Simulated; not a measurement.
# Ag2La2Hg4, r2SCAN: a self-consistent calculation at fixed positions

Program: an electronic-structure code (development build), plane waves with its own PAW datasets. The cell is a known structure type with other elements put in, then strained and with its atoms displaced. It was generated, and needn't be a real material.

## Input

Lengths are in Å, energies in eV and positions fractional. Keys for the starting density, mixing and convergence are left out.

```yaml
crystal:
  lattice:
    - [4.239194, 0.004089, -0.000431]
    - [0.004089, 4.253281, -0.004172]
    - [-0.001067, -0.010324, 10.543895]
  atoms:
    - { symbol: Ag, position: [0.752257, 0.246314, 0.00028] }
    - { symbol: Ag, position: [0.240293, 0.742094, 0.997876] }
    - { symbol: La, position: [0.253742, 0.254587, 0.762282] }
    - { symbol: La, position: [0.75584, 0.739259, 0.228556] }
    - { symbol: Hg, position: [0.249078, 0.243618, 0.319213] }
    - { symbol: Hg, position: [0.748689, 0.750923, 0.682876] }
    - { symbol: Hg, position: [0.739861, 0.247684, 0.50216] }
    - { symbol: Hg, position: [0.247171, 0.757272, 0.501153] }
kpoints:
  mp_grid: { grid: [4, 4, 2], shift: [0.0, 0.0, 0.0] }
magnetization:
  spin_polarized: false
scf:
  occupations: { method: fermi_dirac }
  lower_state_search: "off"
hamiltonian:
  pseudopotentials: { kind: paw }
  xc: r2scan
basis:
  ecutwfc: 500
```

## Result

- Free energy: -83049.6299 eV per cell, -10381.2037 eV per atom (its zero depends on the PAW datasets)
- Energy extrapolated to zero smearing: -83049.5146 eV per cell
- Valence electrons: 140
- k-points at the start of the run: 20
- Spin: not polarised

Electrons near each atom are the smooth valence density's integral over a sphere (radii in Å: Ag 1.40, La 1.40, Hg 1.40). The spheres may overlap, only waves up to 11 Å⁻¹ are summed, and the values aren't ionic charges.

| Atom | Electrons |
|---|---|
| Ag 1 | 18.05 |
| Ag 2 | 18.05 |
| La 3 | 8.21 |
| La 4 | 8.20 |
| Hg 5 | 18.82 |
| Hg 6 | 18.83 |
| Hg 7 | 18.76 |
| Hg 8 | 18.76 |

Long-wave Fourier components of the smooth valence density, as its integral over the cell times exp(-iG·r), in electrons:

| h k l | d, Å | Re | Im |
|---|---|---|---|
| 0 0 1 | 10.544 | -15.5 | 0.78 |
| 0 0 2 | 5.272 | 29.8 | -0.89 |
| 0 1 0 | 4.253 | 0.63 | -0.05 |
| 1 0 0 | 4.239 | 0.49 | -0.03 |
| 0 1 -1 | 3.947 | 14.4 | 0.76 |
| 0 1 1 | 3.942 | -17.7 | 0.26 |
| 1 0 -1 | 3.933 | 17.6 | 1.12 |
| 1 0 1 | 3.933 | -14.0 | 0.03 |
| 0 0 3 | 3.515 | 24.0 | 0.56 |
| 0 1 -2 | 3.313 | -21.2 | -0.56 |
| 0 1 2 | 3.307 | 22.1 | 0.20 |
| 1 0 -2 | 3.304 | -22.4 | -0.28 |
| 1 0 2 | 3.303 | 23.1 | -0.02 |
| 1 1 0 | 3.005 | 17.3 | 1.62 |

This state isn't known to be the ground state.
